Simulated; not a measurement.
# CdTe, revPBE: a self-consistent calculation at fixed positions

Program: an electronic-structure code (development build), plane waves with its own PAW datasets. The cell matches entry 9008840 of the Crystallography Open Database, at 1.008 times its volume per atom.

## Input

Lengths are in Å, energies in eV and positions fractional. Keys for the starting density, mixing and convergence are left out.

```yaml
crystal:
  lattice:
    - [0.0, 3.2482844, 3.2482844]
    - [3.2482844, 0.0, 3.2482844]
    - [3.2482844, 3.2482844, 0.0]
  atoms:
    - { symbol: Cd, position: [0.0, 0.0, 0.0] }
    - { symbol: Te, position: [0.25, 0.25, 0.25] }
kpoints:
  mp_grid: { grid: [5, 5, 5], shift: [0.0, 0.0, 0.0] }
magnetization:
  spin_polarized: false
scf:
  occupations: { method: fermi_dirac, width: 0.0239 }
  lower_state_search: "off"
hamiltonian:
  pseudopotentials: { kind: paw }
  xc: revpbe
basis:
  ecutwfc: 420
```

## Result

- Free energy: -15247.5154 eV per cell, -7623.7577 eV per atom (its zero depends on the PAW datasets)
- Energy extrapolated to zero smearing: -15247.5154 eV per cell
- Valence electrons: 36
- k-points at the start of the run: 10
- Spin: not polarised

Electrons near each atom are the smooth valence density's integral over a sphere (radii in Å: Cd 1.40, Te 1.40). The spheres may overlap, only waves up to 11 Å⁻¹ are summed, and the values aren't ionic charges.

| Atom | Electrons |
|---|---|
| Cd 1 | 18.73 |
| Te 2 | 14.20 |

Long-wave Fourier components of the smooth valence density, as its integral over the cell times exp(-iG·r), in electrons:

| h k l | d, Å | Re | Im |
|---|---|---|---|
| 0 0 1 | 3.751 | 15.2 | -11.2 |
| 0 1 0 | 3.751 | 15.2 | -11.2 |
| 1 0 0 | 3.751 | 15.2 | -11.2 |
| 1 1 1 | 3.751 | 15.2 | 11.2 |
| 0 1 1 | 3.248 | 4.09 | 0.00 |
| 1 0 1 | 3.248 | 4.09 | 0.00 |
| 1 1 0 | 3.248 | 4.09 | 0.00 |
| 0 1 -1 | 2.297 | 17.9 | 0.00 |
| 1 0 -1 | 2.297 | 17.9 | 0.00 |
| 1 1 2 | 2.297 | 17.9 | 0.00 |
| 1 2 1 | 2.297 | 17.9 | 0.00 |
| 1 -1 0 | 2.297 | 17.9 | 0.00 |
| 2 1 1 | 2.297 | 17.9 | 0.00 |
| 0 1 2 | 1.959 | 8.99 | 5.76 |

This state isn't known to be the ground state.
